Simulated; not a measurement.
# LiF, PBE: a self-consistent calculation at fixed positions

Program: an electronic-structure code (development build), plane waves with its own PAW datasets. The cell matches entry 1010990 of the Crystallography Open Database, at 0.969 times its volume per atom.

## Input

Lengths are in Å, energies in eV and positions fractional. Keys for the starting density, mixing and convergence are left out.

```yaml
crystal:
  lattice:
    - [0.0, 1.99304305, 1.99304305]
    - [1.99304305, 0.0, 1.99304305]
    - [1.99304305, 1.99304305, 0.0]
  atoms:
    - { symbol: Li, position: [0.0, 0.0, 0.0] }
    - { symbol: F, position: [0.5, 0.5, 0.5] }
kpoints:
  mp_grid: { grid: [8, 8, 8], shift: [0.0, 0.0, 0.0] }
magnetization:
  spin_polarized: false
scf:
  occupations: { method: fermi_dirac, width: 0.026 }
hamiltonian:
  pseudopotentials: { kind: paw }
  xc: pbe
basis:
  ecutwfc: 420
```

## Result

- Free energy: -1016.1569 eV per cell, -508.0785 eV per atom (its zero depends on the PAW datasets)
- Energy extrapolated to zero smearing: -1016.1569 eV per cell
- Valence electrons: 10
- k-points at the start of the run: 29
- Spin: not polarised

Electrons near each atom are the smooth valence density's integral over a sphere (radii in Å: Li 1.40, F 0.96). The spheres may overlap, only waves up to 11 Å⁻¹ are summed, and the values aren't ionic charges.

| Atom | Electrons |
|---|---|
| Li 1 | 3.77 |
| F 2 | 6.77 |

Long-wave Fourier components of the smooth valence density, as its integral over the cell times exp(-iG·r), in electrons:

| h k l | d, Å | Re | Im |
|---|---|---|---|
| 0 0 1 | 2.301 | -2.98 | 0.00 |
| 0 1 0 | 2.301 | -2.98 | 0.00 |
| 1 0 0 | 2.301 | -2.98 | 0.00 |
| 1 1 1 | 2.301 | -2.98 | 0.00 |
| 0 1 1 | 1.993 | 5.50 | 0.00 |
| 1 0 1 | 1.993 | 5.50 | 0.00 |
| 1 1 0 | 1.993 | 5.50 | 0.00 |
| 0 1 -1 | 1.409 | 3.51 | 0.00 |
| 1 0 -1 | 1.409 | 3.51 | 0.00 |
| 1 1 2 | 1.409 | 3.51 | 0.00 |
| 1 2 1 | 1.409 | 3.51 | 0.00 |
| 1 -1 0 | 1.409 | 3.51 | 0.00 |
| 2 1 1 | 1.409 | 3.51 | 0.00 |
| 0 1 2 | 1.202 | -0.70 | 0.00 |

This state isn't known to be the ground state.
